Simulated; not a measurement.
# Ta2Bi2Pd, a composed functional: a self-consistent calculation at fixed positions

Program: an electronic-structure code (development build), plane waves with its own PAW datasets. The cell is a known structure type with other elements put in, at an estimated volume. It was generated, and needn't be a real material.

## Input

Lengths are in Å, energies in eV and positions fractional. Keys for the starting density, mixing and convergence are left out.

```yaml
crystal:
  lattice:
    - [2.290092, 3.966555, 0.0]
    - [-2.290092, 3.966555, 0.0]
    - [0.0, 0.0, 7.436747]
  atoms:
    - { symbol: Ta, position: [0.3333, 0.3334, 0.6299] }
    - { symbol: Ta, position: [0.6667, 0.6666, 0.3701] }
    - { symbol: Bi, position: [0.3333, 0.3334, 0.2422] }
    - { symbol: Bi, position: [0.6667, 0.6666, 0.7578] }
    - { symbol: Pd, position: [0.0, 0.0, 0.0] }
kpoints:
  mp_grid: { grid: [5, 5, 3], shift: [0.0, 0.0, 0.0] }
magnetization:
  spin_polarized: false
scf:
  occupations: { method: fermi_dirac }
  lower_state_search: "off"
hamiltonian:
  pseudopotentials: { kind: paw }
  xc: { exchange: rpbe, correlation: pbe }
basis:
  ecutwfc: 420
```

## Result

- Free energy: -51690.3915 eV per cell, -10338.0783 eV per atom (its zero depends on the PAW datasets)
- Energy extrapolated to zero smearing: -51690.3294 eV per cell
- Valence electrons: 74
- k-points at the start of the run: 24
- Spin: not polarised

Electrons near each atom are the smooth valence density's integral over a sphere (radii in Å: Ta 1.40, Bi 1.40, Pd 1.40). The spheres may overlap, only waves up to 11 Å⁻¹ are summed, and the values aren't ionic charges.

| Atom | Electrons |
|---|---|
| Ta 1 | 11.02 |
| Ta 2 | 11.02 |
| Bi 3 | 13.07 |
| Bi 4 | 13.07 |
| Pd 5 | 16.98 |

Long-wave Fourier components of the smooth valence density, as its integral over the cell times exp(-iG·r), in electrons:

| h k l | d, Å | Re | Im |
|---|---|---|---|
| 0 0 1 | 7.437 | 2.28 | 0.00 |
| 0 1 0 | 3.967 | -4.73 | 0.00 |
| 1 0 0 | 3.967 | -4.71 | 0.00 |
| 1 1 0 | 3.967 | -4.71 | 0.00 |
| 0 0 2 | 3.718 | -6.48 | 0.00 |
| 0 1 1 | 3.500 | 11.5 | 0.00 |
| 0 1 -1 | 3.500 | 24.2 | 0.00 |
| 1 0 1 | 3.500 | 11.5 | 0.00 |
| 1 0 -1 | 3.500 | 24.2 | 0.00 |
| 1 1 1 | 3.500 | 24.2 | 0.00 |
| 1 1 -1 | 3.500 | 11.5 | 0.00 |
| 0 1 2 | 2.713 | 6.96 | 0.00 |
| 0 1 -2 | 2.713 | 29.1 | 0.00 |
| 1 0 2 | 2.713 | 6.95 | 0.00 |

This state isn't known to be the ground state.
